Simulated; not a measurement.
# Ga2P2, PBE0: a self-consistent calculation at fixed positions

Program: an electronic-structure code (development build), plane waves with its own PAW datasets. The cell is a known structure type with other elements put in, at an estimated volume, with no exact symmetry. It was generated, and needn't be a real material.

## Input

Lengths are in Å, energies in eV and positions fractional. Keys for the starting density, mixing and convergence are left out.

```yaml
crystal:
  lattice:
    - [-2.70179344, 5.44150346, 2.67666426]
    - [2.70101585, -0.01221503, 2.70031573]
    - [2.75868289, 2.78413699, -0.06988207]
  atoms:
    - { symbol: Ga, position: [0.999635, 0.93476, 0.021306] }
    - { symbol: Ga, position: [0.499947, 0.508148, 0.913093] }
    - { symbol: P, position: [0.099587, 0.32135, 0.290973] }
    - { symbol: P, position: [0.650799, 0.875441, 0.208601] }
kpoints:
  mp_grid: { grid: [2, 3, 3], shift: [0, 0, 0] }
magnetization:
  spin_polarized: false
scf:
  occupations: { method: fermi_dirac, width: 0.0207 }
hamiltonian:
  pseudopotentials: { kind: paw }
  xc: pbe0
basis:
  ecutwfc: 420
```

## Result

The hybrid ran on the mesh above. Its free energy and density were then corrected to a 3×6×6 mesh, by adding the change that a PBE run showed between the two meshes.

- Free energy: -9081.0032 eV per cell, -2270.2508 eV per atom (its zero depends on the PAW datasets)
- Valence electrons: 36
- k-points at the start of the run: 10
- Spin: not polarised

Electrons near each atom are the smooth valence density's integral over a sphere (radii in Å: Ga 1.40, P 1.39). The spheres may overlap, only waves up to 11 Å⁻¹ are summed, and the values aren't ionic charges.

| Atom | Electrons |
|---|---|
| Ga 1 | 12.47 |
| Ga 2 | 12.03 |
| P 3 | 4.66 |
| P 4 | 4.75 |

Long-wave Fourier components of the smooth valence density, as its integral over the cell times exp(-iG·r), in electrons:

| h k l | d, Å | Re | Im |
|---|---|---|---|
| 1 0 0 | 6.261 | 0.88 | 0.95 |
| 1 0 1 | 3.369 | 1.04 | -5.89 |
| 0 1 0 | 3.295 | -0.18 | 3.85 |
| 0 1 1 | 3.285 | 1.00 | -1.60 |
| 0 0 1 | 3.238 | 17.4 | -0.57 |
| 1 -1 0 | 3.148 | 18.5 | 0.77 |
| 2 0 0 | 3.131 | 18.5 | -3.75 |
| 1 1 1 | 3.129 | 16.4 | 10.8 |
| 2 0 1 | 2.754 | 13.1 | 3.37 |
| 1 -1 -1 | 2.729 | 13.1 | -5.91 |
| 1 1 0 | 2.728 | 13.8 | 2.58 |
| 1 0 -1 | 2.551 | 0.52 | 6.10 |
| 2 -1 0 | 2.494 | -0.80 | -3.35 |
| 2 1 1 | 2.480 | 0.29 | -1.30 |

This state isn't known to be the ground state.
